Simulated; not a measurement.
# Nb3AlH4, a composed functional: a self-consistent calculation at fixed positions

Program: an electronic-structure code (development build), plane waves with its own PAW datasets. The cell is a known structure type with other elements put in, at an estimated volume. It was generated, and needn't be a real material.

## Input

Lengths are in Å, energies in eV and positions fractional. Keys for the starting density, mixing and convergence are left out.

```yaml
crystal:
  lattice:
    - [3.144855, 0.0, 0.0]
    - [0.0, 3.168476, 0.0]
    - [0.0, 0.0, 8.569613]
  atoms:
    - { symbol: Nb, position: [0.5, 0.0, 0.0] }
    - { symbol: Nb, position: [0.0, 0.0, 0.29923] }
    - { symbol: Nb, position: [0.0, 0.0, 0.70077] }
    - { symbol: Al, position: [0.5, 0.5, 0.5] }
    - { symbol: H, position: [0.0, 0.5, 0.1077] }
    - { symbol: H, position: [0.0, 0.5, 0.8923] }
    - { symbol: H, position: [0.5, 0.5, 0.2214] }
    - { symbol: H, position: [0.5, 0.5, 0.7786] }
kpoints:
  mp_grid: { grid: [4, 4, 1], shift: [0, 0, 0] }
magnetization:
  spin_polarized: false
scf:
  occupations: { method: fermi_dirac, width: 0.1445 }
hamiltonian:
  pseudopotentials: { kind: paw }
  xc:
    exchange: pbe
    correlation: pbe
    exx: { coeff: 0.497, omega: 0.303 }
basis:
  ecutwfc: 420
```

## Result

The hybrid ran on the mesh above. Its free energy and density were then corrected to a 6×6×2 mesh, by adding the change that a PBE run showed between the two meshes.

- Free energy: -14268.6149 eV per cell, -1783.5769 eV per atom (its zero depends on the PAW datasets)
- Valence electrons: 46
- k-points at the start of the run: 9
- Spin: not polarised

Electrons near each atom are the smooth valence density's integral over a sphere (radii in Å: Nb 1.40, Al 1.40, H 0.66). The spheres may overlap, only waves up to 11 Å⁻¹ are summed, and the values aren't ionic charges.

| Atom | Electrons |
|---|---|
| Nb 1 | 11.19 |
| Nb 2 | 11.28 |
| Nb 3 | 11.28 |
| Al 4 | 2.36 |
| H 5 | 0.59 |
| H 6 | 0.59 |
| H 7 | 0.57 |
| H 8 | 0.57 |

Long-wave Fourier components of the smooth valence density, as its integral over the cell times exp(-iG·r), in electrons:

| h k l | d, Å | Re | Im |
|---|---|---|---|
| 0 0 1 | 8.570 | 3.93 | 0.00 |
| 0 0 2 | 4.285 | -5.55 | 0.00 |
| 0 1 0 | 3.168 | 18.3 | 0.00 |
| 1 0 0 | 3.145 | 6.45 | 0.00 |
| 0 1 1 | 2.972 | 1.94 | 0.00 |
| 0 1 -1 | 2.972 | 1.94 | 0.00 |
| 1 0 1 | 2.952 | -9.39 | 0.00 |
| 1 0 -1 | 2.952 | -9.39 | 0.00 |
| 0 0 3 | 2.857 | 14.9 | 0.00 |
| 0 1 2 | 2.548 | -2.86 | 0.00 |
| 0 1 -2 | 2.548 | -2.86 | 0.00 |
| 1 0 2 | 2.535 | -13.2 | 0.00 |
| 1 0 -2 | 2.535 | -13.2 | 0.00 |
| 1 1 0 | 2.232 | 4.28 | 0.00 |

This state isn't known to be the ground state.
